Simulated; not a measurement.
# Cr2Se2, r2SCAN +U: a self-consistent calculation at fixed positions

Program: an electronic-structure code (development build), plane waves with its own PAW datasets. The cell is a known structure type with other elements put in, at an estimated volume. It was generated, and needn't be a real material.

## Input

Lengths are in Å, energies in eV and positions fractional. Keys for the starting density, mixing and convergence are left out.

```yaml
crystal:
  lattice:
    - [2.86838424, 2.86838424, 0.0]
    - [-2.86838424, 2.86838424, 0.0]
    - [0.0, 0.0, 5.73676847]
  atoms:
    - { symbol: Cr, position: [0.0, 0.0, 0.0], spin: 4.0 }
    - { symbol: Cr, position: [0.5, 0.5, 0.5], spin: 4.0 }
    - { symbol: Se, position: [0.5, 0.0, 0.25] }
    - { symbol: Se, position: [0.0, 0.5, 0.75] }
kpoints:
  mp_grid: { grid: [5, 5, 3], shift: [0.5, 0.5, 0.0] }
magnetization:
  spin_polarized: true
scf:
  occupations: { method: gaussian, width: 0.0182 }
hamiltonian:
  pseudopotentials: { kind: paw }
  xc: r2scan
  hubbard:
    projectors: all-electron-ortho-atomic
    sites: [{ species: Cr, l: d, u_eff: 3.55 }]
basis:
  ecutwfc: 500
```

## Result

- Free energy: -17721.0839 eV per cell, -4430.2710 eV per atom (its zero depends on the PAW datasets)
- Energy extrapolated to zero smearing: -17721.0836 eV per cell
- Valence electrons: 60
- k-points at the start of the run: 12
- Spin: collinear
- Total spin moment of the cell: about 8.0 μB

Electrons near each atom are the smooth valence density's integral over a sphere (radii in Å: Cr 1.40, Se 1.40). The spheres may overlap, only waves up to 11 Å⁻¹ are summed, and the values aren't ionic charges. The spin moments are the program's own, from other spheres that don't overlap.

| Atom | Electrons | Spin moment, μB |
|---|---|---|
| Cr 1 | 13.15 | 3.71 |
| Cr 2 | 13.15 | 3.71 |
| Se 3 | 15.24 | -0.28 |
| Se 4 | 15.24 | -0.28 |

Long-wave Fourier components of the smooth valence density, as the integral over the cell of the density times exp(-iG·r), in electrons:

| h k l | d, Å | Re | Im |
|---|---|---|---|
| 0 1 1 | 3.312 | 19.9 | -23.2 |
| 0 1 -1 | 3.312 | 19.9 | 23.2 |
| 1 0 1 | 3.312 | 19.9 | 23.2 |
| 1 0 -1 | 3.312 | 19.9 | -23.2 |
| 1 1 0 | 2.868 | -2.86 | 0.00 |
| 1 -1 0 | 2.868 | -2.86 | 0.00 |
| 0 0 2 | 2.868 | -2.87 | 0.00 |
| 0 2 0 | 2.028 | 29.4 | 0.00 |
| 2 0 0 | 2.028 | 29.4 | 0.00 |
| 1 1 2 | 2.028 | 29.4 | 0.00 |
| 1 1 -2 | 2.028 | 29.4 | 0.00 |
| 1 -1 2 | 2.028 | 29.4 | 0.00 |
| 1 -1 -2 | 2.028 | 29.4 | 0.00 |
| 1 2 1 | 1.730 | 11.3 | 13.2 |

This state isn't known to be the ground state.
